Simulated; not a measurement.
# GdCd, r2SCAN +U: a self-consistent calculation at fixed positions

Program: an electronic-structure code (development build), plane waves with its own PAW datasets. The cell is a crystal's, with a point defect. It was generated, and needn't be a real material.

## Input

Lengths are in Å, energies in eV and positions fractional. Keys for the starting density, mixing and convergence are left out.

```yaml
crystal:
  lattice:
    - [3.62649, 0.013771, 0.006648]
    - [0.013771, 3.750026, -0.011498]
    - [0.006648, -0.011498, 3.706361]
  atoms:
    - { symbol: Gd, position: [0.045011, 0.973081, 0.030525] }
    - { symbol: Cd, position: [0.448923, 0.391224, 0.503432] }
kpoints:
  mp_grid: { grid: [5, 5, 5], shift: [0.0, 0.0, 0.0] }
magnetization:
  spin_polarized: false
scf:
  occupations: { method: gaussian, width: 0.2047 }
hamiltonian:
  pseudopotentials: { kind: paw }
  xc: r2scan
  hubbard:
    projectors: all-electron-ortho-atomic
    sites: [{ species: Cd, l: d, u_eff: 9.32 }]
basis:
  ecutwfc: 500
```

## Result

- Free energy: -17606.3987 eV per cell, -8803.1993 eV per atom (its zero depends on the PAW datasets)
- Energy extrapolated to zero smearing: -17606.3681 eV per cell
- Valence electrons: 38
- k-points at the start of the run: 63
- Spin: not polarised

Electrons near each atom are the smooth valence density's integral over a sphere (radii in Å: Gd 1.40, Cd 1.40). The spheres may overlap, only waves up to 11 Å⁻¹ are summed, and the values aren't ionic charges.

| Atom | Electrons |
|---|---|
| Gd 1 | 15.92 |
| Cd 2 | 18.97 |

Eigenvalues of the Hubbard occupation matrices (for one spin):

- Cd 2 4d: 0.99 0.99 0.99 1.00 1.00

Long-wave Fourier components of the smooth valence density, as its integral over the cell times exp(-iG·r), in electrons:

| h k l | d, Å | Re | Im |
|---|---|---|---|
| 0 1 0 | 3.750 | 0.30 | -7.65 |
| 0 0 1 | 3.706 | -3.22 | -2.03 |
| 1 0 0 | 3.626 | -2.71 | -8.18 |
| 0 1 -1 | 2.644 | 18.1 | 11.3 |
| 0 1 1 | 2.628 | 18.9 | 7.27 |
| 1 1 0 | 2.617 | 15.7 | 9.18 |
| 1 -1 0 | 2.597 | 19.6 | -8.32 |
| 1 0 1 | 2.597 | 19.7 | -0.67 |
| 1 0 -1 | 2.587 | 20.5 | 3.20 |
| 1 1 -1 | 2.139 | 2.31 | -7.91 |
| 1 1 1 | 2.136 | 1.62 | -10.5 |
| 1 -1 1 | 2.134 | -3.24 | -0.75 |
| 1 -1 -1 | 2.120 | -2.15 | 1.40 |
| 0 2 0 | 1.875 | 7.34 | 10.3 |

This state isn't known to be the ground state.
